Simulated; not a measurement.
# Ca3Cd2, a composed functional: a self-consistent calculation at fixed positions

Program: an electronic-structure code (development build), plane waves with its own PAW datasets. The cell is disordered. It was generated, and needn't be a real material.

## Input

Lengths are in Å, energies in eV and positions fractional. Keys for the starting density, mixing and convergence are left out.

```yaml
crystal:
  lattice:
    - [8.25558, 1.827962, -1.757474]
    - [1.768331, 6.666548, 1.38876]
    - [0.588946, 0.551755, 7.155155]
  atoms:
    - { symbol: Ca, position: [0.987025, 0.050772, 0.377341] }
    - { symbol: Cd, position: [0.805053, 0.733318, 0.075171] }
    - { symbol: Ca, position: [0.11988, 0.35754, 0.783948] }
    - { symbol: Cd, position: [0.3767, 0.67736, 0.146481] }
    - { symbol: Ca, position: [0.507307, 0.01482, 0.483864] }
kpoints:
  mp_grid: { grid: [3, 3, 3], shift: [0.5, 0.5, 0.5] }
magnetization:
  spin_polarized: false
scf:
  occupations: { method: fermi_dirac }
  lower_state_search: "off"
hamiltonian:
  pseudopotentials: { kind: paw }
  xc: { exchange: r2scan, correlation: pbesol }
basis:
  ecutwfc: 500
```

## Result

- Free energy: -22024.6803 eV per cell, -4404.9361 eV per atom (its zero depends on the PAW datasets)
- Energy extrapolated to zero smearing: -22024.6054 eV per cell
- Valence electrons: 70
- k-points at the start of the run: 14
- Spin: not polarised

Electrons near each atom are the smooth valence density's integral over a sphere (radii in Å: Ca 1.40, Cd 1.40). The spheres may overlap, only waves up to 11 Å⁻¹ are summed, and the values aren't ionic charges.

| Atom | Electrons |
|---|---|
| Ca 1 | 8.16 |
| Cd 2 | 18.54 |
| Ca 3 | 8.15 |
| Cd 4 | 18.54 |
| Ca 5 | 8.15 |

Long-wave Fourier components of the smooth valence density, as its integral over the cell times exp(-iG·r), in electrons:

| h k l | d, Å | Re | Im |
|---|---|---|---|
| 1 0 0 | 7.651 | -0.66 | -0.37 |
| 0 0 1 | 6.665 | 14.7 | -21.4 |
| 1 1 0 | 6.314 | -8.83 | -3.66 |
| 0 1 0 | 6.001 | 0.96 | 24.3 |
| 1 0 -1 | 5.813 | -2.41 | -2.91 |
| 0 1 1 | 5.588 | 4.19 | 22.7 |
| 1 1 1 | 5.041 | -7.14 | -16.6 |
| 1 0 1 | 4.490 | 3.78 | 12.8 |
| 1 1 -1 | 4.232 | -1.51 | 15.6 |
| 2 1 0 | 4.205 | -16.0 | -18.5 |
| 1 -1 -1 | 4.122 | 7.80 | 8.54 |
| 1 -1 0 | 3.934 | 9.38 | 16.6 |
| 2 0 0 | 3.825 | 1.50 | 19.2 |
| 0 1 -1 | 3.820 | -38.7 | 25.7 |

This state isn't known to be the ground state.
